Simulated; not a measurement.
# CoO2H, LC-ωPBE: a self-consistent calculation at fixed positions

Program: an electronic-structure code (development build), plane waves with its own PAW datasets. The cell is strained, with displaced atoms. It was generated, and needn't be a real material.

## Input

Lengths are in Å, energies in eV and positions fractional. Keys for the starting density, mixing and convergence are left out.

```yaml
crystal:
  lattice:
    - [2.942159, 0.035995, -0.010823]
    - [-1.439907, 2.48631, -0.067235]
    - [-1.47757, 0.685938, 4.423752]
  atoms:
    - { symbol: Co, position: [0.995394, 0.014369, 0.995942], spin: 3.0 }
    - { symbol: O, position: [0.414248, 0.601352, 0.208934], spin: 0.0 }
    - { symbol: O, position: [0.609053, 0.396883, 0.782836], spin: 0.0 }
    - { symbol: H, position: [0.497089, 0.498545, 0.484817], spin: 0.0 }
kpoints:
  mp_grid: { grid: [4, 4, 2], shift: [0, 0, 0] }
magnetization:
  spin_polarized: true
scf:
  occupations: { method: fermi_dirac }
hamiltonian:
  pseudopotentials: { kind: paw }
  xc: lc_wpbe
basis:
  ecutwfc: 420
```

## Result

The hybrid ran on the mesh above. Its free energy and density were then corrected to a 7×7×4 mesh, by adding the change that a PBE run showed between the two meshes.

- Free energy: -6277.7677 eV per cell, -1569.4419 eV per atom (its zero depends on the PAW datasets)
- Valence electrons: 30
- k-points at the start of the run: 20
- Spin: collinear, with every site's spin moment under 0.01 μB

Electrons near each atom are the smooth valence density's integral over a sphere (radii in Å: Co 1.39, O 0.95, H 0.66). The spheres may overlap, only waves up to 11 Å⁻¹ are summed, and the values aren't ionic charges.

| Atom | Electrons |
|---|---|
| Co 1 | 17.68 |
| O 2 | 5.80 |
| O 3 | 5.77 |
| H 4 | 0.69 |

Long-wave Fourier components of the smooth valence density, as the integral over the cell of the density times exp(-iG·r), in electrons:

| h k l | d, Å | Re | Im |
|---|---|---|---|
| 0 0 1 | 4.437 | 16.1 | 0.37 |
| 1 0 0 | 2.500 | 4.45 | 0.79 |
| 0 1 0 | 2.484 | 4.52 | -1.05 |
| 1 -1 -1 | 2.455 | 4.14 | 1.76 |
| 1 0 -1 | 2.421 | 14.2 | -0.27 |
| 1 -1 0 | 2.366 | 13.4 | 1.10 |
| 0 1 1 | 2.297 | 13.8 | -0.55 |
| 0 0 2 | 2.218 | 4.46 | 0.26 |
| 0 1 -1 | 2.057 | 5.19 | -1.07 |
| 1 0 1 | 1.996 | 5.29 | 0.78 |
| 1 -1 -2 | 1.981 | 5.56 | 1.14 |
| 1 0 -2 | 1.880 | 14.1 | -0.82 |
| 1 -1 1 | 1.848 | 13.8 | 0.97 |
| 0 1 2 | 1.772 | 13.1 | -0.11 |

This state isn't known to be the ground state. A hybrid can settle in a wrong state on a partly filled d or f shell, so these values are doubtful.
